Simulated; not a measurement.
# Cd4As6Br2P, r2SCAN: a self-consistent calculation at fixed positions

Program: an electronic-structure code (development build), plane waves with its own PAW datasets. The cell is a crystal's, with a point defect. It was generated, and needn't be a real material.

## Input

Lengths are in Å, energies in eV and positions fractional. Keys for the starting density, mixing and convergence are left out.

```yaml
crystal:
  lattice:
    - [4.195296, 4.74266, 0.017253]
    - [4.109791, -4.667352, 0.061804]
    - [1.493898, 0.051313, -8.111127]
  atoms:
    - { symbol: Cd, position: [0.150632, 0.848378, 0.991668] }
    - { symbol: Cd, position: [0.842207, 0.147991, 0.499734] }
    - { symbol: Cd, position: [0.642364, 0.363803, 0.915402] }
    - { symbol: Cd, position: [0.353429, 0.639229, 0.412708] }
    - { symbol: As, position: [0.171257, 0.07771, 0.686966] }
    - { symbol: As, position: [0.068844, 0.168891, 0.174808] }
    - { symbol: As, position: [0.036553, 0.45357, 0.958014] }
    - { symbol: As, position: [0.446499, 0.040247, 0.460108] }
    - { symbol: As, position: [0.405492, 0.326052, 0.246205] }
    - { symbol: As, position: [0.323555, 0.422451, 0.735614] }
    - { symbol: Br, position: [0.636144, 0.884247, 0.958874] }
    - { symbol: Br, position: [0.888918, 0.624336, 0.455177] }
    - { symbol: P, position: [0.712755, 0.85355, 0.237161] }
kpoints:
  mp_grid: { grid: [3, 3, 3], shift: [0.5, 0.0, 0.5] }
magnetization:
  spin_polarized: false
scf:
  occupations: { method: fermi_dirac, width: 0.0273 }
  lower_state_search: "off"
hamiltonian:
  pseudopotentials: { kind: paw }
  xc: r2scan
total_charge: 1
basis:
  ecutwfc: 500
```

## Result

- Free energy: -68614.5772 eV per cell, -5278.0444 eV per atom (its zero depends on the PAW datasets)
- Energy extrapolated to zero smearing: -68614.5696 eV per cell
- Valence electrons: 188
- k-points at the start of the run: 14
- Spin: not polarised

Electrons near each atom are the smooth valence density's integral over a sphere (radii in Å: Cd 1.40, As 1.40, Br 1.40, P 1.39). The spheres may overlap, only waves up to 11 Å⁻¹ are summed, and the values aren't ionic charges.

| Atom | Electrons |
|---|---|
| Cd 1 | 18.70 |
| Cd 2 | 18.63 |
| Cd 3 | 18.65 |
| Cd 4 | 18.78 |
| As 5 | 14.12 |
| As 6 | 14.11 |
| As 7 | 14.15 |
| As 8 | 14.16 |
| As 9 | 14.11 |
| As 10 | 14.11 |
| Br 11 | 6.08 |
| Br 12 | 6.05 |
| P 13 | 4.22 |

Long-wave Fourier components of the smooth valence density, as its integral over the cell times exp(-iG·r), in electrons:

| h k l | d, Å | Re | Im |
|---|---|---|---|
| 0 0 1 | 8.125 | 0.48 | -3.18 |
| 1 0 0 | 6.224 | -0.15 | -32.6 |
| 0 1 0 | 6.125 | 0.83 | -32.1 |
| 1 0 1 | 5.304 | 20.0 | 5.66 |
| 0 1 1 | 5.206 | -11.9 | -3.97 |
| 1 -1 0 | 4.704 | 4.28 | 3.11 |
| 1 0 -1 | 4.643 | 20.0 | -5.83 |
| 0 1 -1 | 4.626 | -22.9 | 8.30 |
| 1 1 0 | 4.091 | 27.9 | 1.45 |
| 1 -1 1 | 4.088 | 14.2 | -33.0 |
| 0 0 2 | 4.062 | 32.8 | 24.5 |
| 1 -1 -1 | 4.054 | -12.1 | -29.1 |
| 1 1 1 | 3.935 | 2.39 | 0.25 |
| 1 0 2 | 3.637 | 3.19 | -2.00 |

This state isn't known to be the ground state.
